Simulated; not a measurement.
# RhF6O2, a composed functional: a self-consistent calculation at fixed positions

Program: an electronic-structure code (development build), plane waves with its own PAW datasets. The cell is strained, with displaced atoms. It was generated, and needn't be a real material.

## Input

Lengths are in Å, energies in eV and positions fractional. Keys for the starting density, mixing and convergence are left out.

```yaml
crystal:
  lattice:
    - [4.934101, -0.135687, 0.015608]
    - [0.919287, 4.689172, -0.02116]
    - [0.018083, 0.937986, 4.871834]
  atoms:
    - { symbol: Rh, position: [0.990004, 0.000845, 0.999825] }
    - { symbol: F, position: [0.082196, 0.235204, 0.683898] }
    - { symbol: F, position: [0.904098, 0.770941, 0.314285] }
    - { symbol: O, position: [0.545552, 0.570284, 0.549973] }
    - { symbol: O, position: [0.457834, 0.423414, 0.439311] }
    - { symbol: F, position: [0.220566, 0.680614, 0.905078] }
    - { symbol: F, position: [0.774864, 0.307947, 0.09477] }
    - { symbol: F, position: [0.288622, 0.054761, 0.18936] }
    - { symbol: F, position: [0.700131, 0.941038, 0.806419] }
kpoints:
  mp_grid: { grid: [4, 4, 4], shift: [0.0, 0.0, 0.0] }
magnetization:
  spin_polarized: false
scf:
  occupations: { method: tetrahedron }
  lower_state_search: "off"
hamiltonian:
  pseudopotentials: { kind: paw }
  xc: { exchange: { pbe: 0.84, rpbe: 0.16 }, correlation: pbesol }
basis:
  ecutwfc: 420
```

## Result

- Free energy: -12398.1525 eV per cell, -1377.5725 eV per atom (its zero depends on the PAW datasets)
- Valence electrons: 71
- k-points at the start of the run: 36
- Spin: not polarised

Electrons near each atom are the smooth valence density's integral over a sphere (radii in Å: Rh 1.40, F 0.96, O 0.95). The spheres may overlap, only waves up to 11 Å⁻¹ are summed, and the values aren't ionic charges.

| Atom | Electrons |
|---|---|
| Rh 1 | 17.83 |
| F 2 | 6.67 |
| F 3 | 6.68 |
| O 4 | 6.14 |
| O 5 | 6.14 |
| F 6 | 6.65 |
| F 7 | 6.70 |
| F 8 | 6.69 |
| F 9 | 6.69 |

Long-wave Fourier components of the smooth valence density, as its integral over the cell times exp(-iG·r), in electrons:

| h k l | d, Å | Re | Im |
|---|---|---|---|
| 0 0 1 | 4.877 | 14.1 | -0.25 |
| 1 0 0 | 4.866 | 13.3 | 1.29 |
| 0 1 0 | 4.632 | 12.7 | -0.28 |
| 0 1 1 | 3.718 | 18.6 | -0.21 |
| 1 1 0 | 3.677 | 16.3 | 0.78 |
| 1 0 -1 | 3.496 | 15.3 | 0.07 |
| 1 0 1 | 3.395 | 16.6 | 0.52 |
| 1 1 1 | 3.128 | 11.6 | 0.36 |
| 1 -1 0 | 3.105 | 15.8 | 1.16 |
| 0 1 -1 | 3.087 | 17.7 | 0.17 |
| 1 -1 -1 | 2.806 | 10.8 | 1.62 |
| 1 1 -1 | 2.775 | 11.5 | 1.31 |
| 1 -1 1 | 2.465 | -25.1 | -0.17 |
| 0 0 2 | 2.438 | 3.90 | 0.12 |

This state isn't known to be the ground state.
